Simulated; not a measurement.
# Fe2Cl2O2, PBE: a self-consistent calculation at fixed positions

Program: an electronic-structure code (development build), plane waves with its own PAW datasets. The cell is a crystal's, with a point defect. It was generated, and needn't be a real material.

## Input

Lengths are in Å, energies in eV and positions fractional. Keys for the starting density, mixing and convergence are left out.

```yaml
crystal:
  lattice:
    - [3.775479, -0.014495, -0.000854]
    - [-0.030729, 7.981501, -0.007443]
    - [-0.000752, -0.003089, 3.336588]
  atoms:
    - { symbol: Fe, position: [0.977215, 0.090933, 0.493592] }
    - { symbol: Cl, position: [0.488618, 0.901578, 0.996247] }
    - { symbol: O, position: [0.992137, 0.918534, 0.005422] }
    - { symbol: O, position: [0.534019, 0.065521, 0.477288] }
    - { symbol: Cl, position: [0.013029, 0.309092, 0.022817] }
    - { symbol: Fe, position: [0.503394, 0.693896, 0.504514] }
kpoints:
  mp_grid: { grid: [5, 3, 5], shift: [0.0, 0.5, 0.0] }
magnetization:
  spin_polarized: false
scf:
  occupations: { method: fermi_dirac }
  lower_state_search: "off"
hamiltonian:
  pseudopotentials: { kind: paw }
  xc: pbe
basis:
  ecutwfc: 420
```

## Result

- Free energy: -12245.4666 eV per cell, -2040.9111 eV per atom (its zero depends on the PAW datasets)
- Energy extrapolated to zero smearing: -12245.2888 eV per cell
- Valence electrons: 58
- k-points at the start of the run: 38
- Spin: not polarised

Electrons near each atom are the smooth valence density's integral over a sphere (radii in Å: Fe 1.40, Cl 1.28, O 0.95). The spheres may overlap, only waves up to 11 Å⁻¹ are summed, and the values aren't ionic charges.

| Atom | Electrons |
|---|---|
| Fe 1 | 16.32 |
| Cl 2 | 6.57 |
| O 3 | 5.61 |
| O 4 | 5.69 |
| Cl 5 | 6.17 |
| Fe 6 | 15.12 |

Long-wave Fourier components of the smooth valence density, as the integral over the cell of the density times exp(-iG·r), in electrons:

| h k l | d, Å | Re | Im |
|---|---|---|---|
| 0 1 0 | 7.981 | 20.6 | 4.19 |
| 0 2 0 | 3.991 | -0.75 | -11.9 |
| 1 0 0 | 3.775 | 0.04 | 2.71 |
| 1 -1 0 | 3.423 | 8.51 | 22.2 |
| 1 1 0 | 3.403 | 10.2 | -17.4 |
| 0 0 1 | 3.337 | -16.1 | -1.45 |
| 0 1 -1 | 3.080 | -3.15 | -1.08 |
| 0 1 1 | 3.076 | -5.72 | -2.99 |
| 1 -2 0 | 2.753 | 6.70 | -1.62 |
| 1 2 0 | 2.732 | 11.5 | 4.21 |
| 0 3 0 | 2.660 | 11.0 | -11.8 |
| 0 2 -1 | 2.562 | 2.20 | 26.9 |
| 0 2 1 | 2.557 | 1.61 | 25.8 |
| 1 0 -1 | 2.501 | 7.55 | -1.95 |

This state isn't known to be the ground state. Spin polarisation was switched off, and a magnetic state may lie much lower.
